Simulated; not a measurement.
# F6NaMnCs2, r2SCAN: a self-consistent calculation at fixed positions

Program: an electronic-structure code (development build), plane waves with its own PAW datasets. The cell is a slab in vacuum. It was generated, and needn't be a real material.

## Input

Lengths are in Å, energies in eV and positions fractional. Keys for the starting density, mixing and convergence are left out.

```yaml
crystal:
  lattice:
    - [6.374685, 0.0, 0.0]
    - [3.298311, 5.598204, 0.0]
    - [0.0, 0.0, 19.577976]
  atoms:
    - { symbol: F, position: [0.317533, 0.88857, 0.080764] }
    - { symbol: F, position: [0.522927, 0.492383, 0.232735] }
    - { symbol: F, position: [0.100773, 0.530795, 0.226934] }
    - { symbol: F, position: [0.887516, 0.902104, 0.086021] }
    - { symbol: F, position: [0.888946, 0.328338, 0.079674] }
    - { symbol: F, position: [0.484823, 0.094542, 0.231369] }
    - { symbol: Na, position: [0.716659, 0.702841, 0.149285] }
    - { symbol: Mn, position: [0.036098, 0.026309, 0.031749], spin: 4.5 }
    - { symbol: Cs, position: [0.366136, 0.366001, 0.087487] }
    - { symbol: Cs, position: [0.0372, 0.033683, 0.216487] }
kpoints:
  mp_grid: { grid: [4, 3, 1], shift: [0.5, 0.0, 0.0] }
magnetization:
  spin_polarized: true
scf:
  occupations: { method: fermi_dirac, width: 0.1308 }
hamiltonian:
  pseudopotentials: { kind: paw }
  xc: r2scan
basis:
  ecutwfc: 500
```

## Result

- Free energy: -21627.2927 eV per cell, -2162.7293 eV per atom (its zero depends on the PAW datasets)
- Energy extrapolated to zero smearing: -21627.1940 eV per cell
- Valence electrons: 84
- k-points at the start of the run: 6
- Spin: collinear
- Total spin moment of the cell: about 4.0 μB

Electrons near each atom are the smooth valence density's integral over a sphere (radii in Å: F 0.96, Na 1.40, Mn 1.40, Cs 1.40). The spheres may overlap, only waves up to 11 Å⁻¹ are summed, and the values aren't ionic charges. The spin moments are the program's own, from other spheres that don't overlap.

| Atom | Electrons | Spin moment, μB |
|---|---|---|
| F 1 | 6.76 | 0.08 |
| F 2 | 6.53 | -0.39 |
| F 3 | 6.55 | -0.34 |
| F 4 | 6.75 | 0.08 |
| F 5 | 6.73 | 0.07 |
| F 6 | 6.54 | -0.35 |
| Na 7 | 8.14 | 0.00 |
| Mn 8 | 14.73 | 3.68 |
| Cs 9 | 6.67 | 0.00 |
| Cs 10 | 6.68 | 0.00 |

Long-wave Fourier components of the smooth valence density, as its integral over the cell times exp(-iG·r), in electrons:

| h k l | d, Å | Re | Im |
|---|---|---|---|
| 0 0 1 | 19.578 | 49.5 | -54.6 |
| 0 0 2 | 9.789 | -2.94 | -46.9 |
| 0 0 3 | 6.526 | -8.10 | -12.8 |
| 0 1 0 | 5.598 | 12.0 | -1.08 |
| 1 1 0 | 5.587 | 11.0 | -4.24 |
| 1 0 0 | 5.492 | 12.3 | -2.32 |
| 0 1 1 | 5.383 | 14.6 | -0.69 |
| 0 1 -1 | 5.383 | 13.7 | 0.35 |
| 1 1 1 | 5.372 | 12.8 | -7.76 |
| 1 1 -1 | 5.372 | 10.6 | -6.74 |
| 1 0 1 | 5.288 | 14.4 | -1.46 |
| 1 0 -1 | 5.288 | 15.1 | -0.10 |
| 0 0 4 | 4.894 | 11.0 | -13.1 |
| 0 1 2 | 4.860 | 19.4 | -7.38 |

This state isn't known to be the ground state.
